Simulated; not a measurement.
# SeMg2, a composed functional: a self-consistent calculation at fixed positions

Program: an electronic-structure code (development build), plane waves with its own PAW datasets. The cell is a known structure type with other elements put in, then strained and with its atoms displaced. It was generated, and needn't be a real material.

## Input

Lengths are in Å, energies in eV and positions fractional. Keys for the starting density, mixing and convergence are left out.

```yaml
crystal:
  lattice:
    - [-0.034626, 3.250278, 3.298053]
    - [3.278847, -0.022079, 3.285506]
    - [3.270337, 3.229221, -0.013569]
  atoms:
    - { symbol: Se, position: [0.008405, 0.979812, 0.004626] }
    - { symbol: Mg, position: [0.220702, 0.214937, 0.271005] }
    - { symbol: Mg, position: [0.72433, 0.771926, 0.675227] }
kpoints:
  mp_grid: { grid: [5, 5, 5], shift: [0.5, 0.0, 0.5] }
magnetization:
  spin_polarized: false
scf:
  occupations: { method: gaussian, width: 0.0313 }
  lower_state_search: "off"
hamiltonian:
  pseudopotentials: { kind: paw }
  xc: { exchange: r2scan, correlation: pbe }
basis:
  ecutwfc: 500
```

## Result

- Free energy: -9330.8890 eV per cell, -3110.2963 eV per atom (its zero depends on the PAW datasets)
- Energy extrapolated to zero smearing: -9330.8882 eV per cell
- Valence electrons: 36
- k-points at the start of the run: 63
- Spin: not polarised

Electrons near each atom are the smooth valence density's integral over a sphere (radii in Å: Se 1.40, Mg 1.40). The spheres may overlap, only waves up to 11 Å⁻¹ are summed, and the values aren't ionic charges.

| Atom | Electrons |
|---|---|
| Se 1 | 15.11 |
| Mg 2 | 8.82 |
| Mg 3 | 8.86 |

Long-wave Fourier components of the smooth valence density, as its integral over the cell times exp(-iG·r), in electrons:

| h k l | d, Å | Re | Im |
|---|---|---|---|
| 1 0 0 | 3.814 | 12.5 | -0.63 |
| 0 1 0 | 3.795 | 15.1 | 1.69 |
| 0 0 1 | 3.781 | 7.72 | -1.16 |
| 1 1 1 | 3.761 | 13.9 | 1.19 |
| 1 1 0 | 3.299 | -2.47 | -2.22 |
| 0 1 1 | 3.292 | -2.61 | -1.92 |
| 1 0 1 | 3.251 | -1.66 | -5.65 |
| 1 0 -1 | 2.339 | 20.9 | -0.16 |
| 1 -1 0 | 2.328 | 21.0 | 0.03 |
| 1 2 1 | 2.321 | 20.2 | 6.67 |
| 0 1 -1 | 2.316 | 19.8 | -0.02 |
| 2 1 1 | 2.315 | 19.5 | 6.50 |
| 1 1 2 | 2.298 | 18.5 | 6.11 |
| 1 -1 -1 | 1.994 | 6.07 | -1.06 |

This state isn't known to be the ground state.
